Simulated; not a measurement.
# Cu2Na2Te2, a composed functional: a self-consistent calculation at fixed positions

Program: an electronic-structure code (development build), plane waves with its own PAW datasets. The cell is strained, with displaced atoms. It was generated, and needn't be a real material.

## Input

Lengths are in Å, energies in eV and positions fractional. Keys for the starting density, mixing and convergence are left out.

```yaml
crystal:
  lattice:
    - [4.395983, -0.042212, 0.013052]
    - [-0.042212, 4.438349, -0.025695]
    - [0.021188, -0.04171, 7.111833]
  atoms:
    - { symbol: Cu, position: [0.692781, 0.266457, 0.445588] }
    - { symbol: Cu, position: [0.205737, 0.769572, 0.538921] }
    - { symbol: Na, position: [0.226101, 0.231271, 0.154154] }
    - { symbol: Na, position: [0.784493, 0.845491, 0.860793] }
    - { symbol: Te, position: [0.220558, 0.283672, 0.68635] }
    - { symbol: Te, position: [0.666889, 0.697719, 0.301485] }
kpoints:
  mp_grid: { grid: [3, 2, 2], shift: [0, 0, 0] }
magnetization:
  spin_polarized: false
scf:
  occupations: { method: fermi_dirac }
hamiltonian:
  pseudopotentials: { kind: paw }
  xc: { exchange: pbe, correlation: pbe, exx: { coeff: 0.212 } }
basis:
  ecutwfc: 420
```

## Result

The hybrid ran on the mesh above. Its free energy and density were then corrected to a 4×4×3 mesh, by adding the change that a PBE run showed between the two meshes.

- Free energy: -30190.3606 eV per cell, -5031.7268 eV per atom (its zero depends on the PAW datasets)
- Valence electrons: 88
- k-points at the start of the run: 8
- Spin: not polarised

Electrons near each atom are the smooth valence density's integral over a sphere (radii in Å: Cu 1.40, Na 1.40, Te 1.40). The spheres may overlap, only waves up to 11 Å⁻¹ are summed, and the values aren't ionic charges.

| Atom | Electrons |
|---|---|
| Cu 1 | 18.83 |
| Cu 2 | 18.69 |
| Na 3 | 8.25 |
| Na 4 | 8.22 |
| Te 5 | 14.30 |
| Te 6 | 14.41 |

Long-wave Fourier components of the smooth valence density, as the integral over the cell of the density times exp(-iG·r), in electrons:

| h k l | d, Å | Re | Im |
|---|---|---|---|
| 0 0 1 | 7.111 | -34.6 | -2.54 |
| 0 1 0 | 4.438 | -1.12 | -1.68 |
| 1 0 0 | 4.395 | -2.39 | -1.94 |
| 0 1 -1 | 3.784 | 4.14 | -4.51 |
| 1 0 1 | 3.748 | 20.4 | 13.0 |
| 0 1 1 | 3.745 | 5.34 | 4.97 |
| 1 0 -1 | 3.729 | -13.1 | -7.95 |
| 0 0 2 | 3.556 | 5.82 | 1.65 |
| 1 -1 0 | 3.153 | 4.67 | -4.09 |
| 1 1 0 | 3.093 | 1.88 | 2.14 |
| 1 -1 1 | 2.896 | 22.4 | 11.0 |
| 1 -1 -1 | 2.869 | 30.5 | 11.6 |
| 1 1 -1 | 2.841 | -16.8 | 0.68 |
| 1 1 1 | 2.833 | -38.7 | -3.52 |

This state isn't known to be the ground state.
